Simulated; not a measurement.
# Se2S2, r2SCAN: a self-consistent calculation at fixed positions

Program: an electronic-structure code (development build), plane waves with its own PAW datasets. The cell is a known structure type with other elements put in, at an estimated volume. It was generated, and needn't be a real material.

## Input

Lengths are in Å, energies in eV and positions fractional. Keys for the starting density, mixing and convergence are left out.

```yaml
crystal:
  lattice:
    - [3.915854, 0.0, 0.0]
    - [-1.957927, 3.391234, 0.0]
    - [0.0, 0.0, 6.534752]
  atoms:
    - { symbol: Se, position: [0.0, 0.0, 0.0] }
    - { symbol: Se, position: [0.0, 0.0, 0.5] }
    - { symbol: S, position: [0.33333, 0.66667, 0.25] }
    - { symbol: S, position: [0.66666, 0.33333, 0.75] }
kpoints:
  mp_grid: { grid: [5, 5, 3], shift: [0.0, 0.0, 0.5] }
magnetization:
  spin_polarized: false
scf:
  occupations: { method: methfessel_paxton, width: 0.2095 }
  lower_state_search: "off"
hamiltonian:
  pseudopotentials: { kind: paw }
  xc: r2scan
basis:
  ecutwfc: 500
```

## Result

- Free energy: -12765.0556 eV per cell, -3191.2639 eV per atom (its zero depends on the PAW datasets)
- Energy extrapolated to zero smearing: -12765.0506 eV per cell
- Valence electrons: 44
- k-points at the start of the run: 10
- Spin: not polarised

Electrons near each atom are the smooth valence density's integral over a sphere (radii in Å: Se 1.40, S 1.32). The spheres may overlap, only waves up to 11 Å⁻¹ are summed, and the values aren't ionic charges.

| Atom | Electrons |
|---|---|
| Se 1 | 14.66 |
| Se 2 | 14.66 |
| S 3 | 4.98 |
| S 4 | 4.98 |

Long-wave Fourier components of the smooth valence density, as its integral over the cell times exp(-iG·r), in electrons:

| h k l | d, Å | Re | Im |
|---|---|---|---|
| 1 0 0 | 3.391 | 20.1 | 0.00 |
| 1 -1 0 | 3.391 | 20.1 | 0.00 |
| 0 1 0 | 3.391 | 20.1 | 0.00 |
| 0 0 2 | 3.267 | 17.0 | 0.00 |
| 1 0 1 | 3.010 | -4.39 | 0.00 |
| 1 0 -1 | 3.010 | 4.39 | 0.00 |
| 1 -1 1 | 3.010 | 4.39 | 0.00 |
| 1 -1 -1 | 3.010 | -4.39 | 0.00 |
| 0 1 1 | 3.010 | 4.39 | 0.00 |
| 0 1 -1 | 3.010 | -4.39 | 0.00 |
| 0 1 2 | 2.353 | 19.5 | 0.00 |
| 0 1 -2 | 2.353 | 19.5 | 0.00 |
| 1 0 2 | 2.353 | 19.5 | 0.00 |
| 1 0 -2 | 2.353 | 19.5 | 0.00 |

This state isn't known to be the ground state.
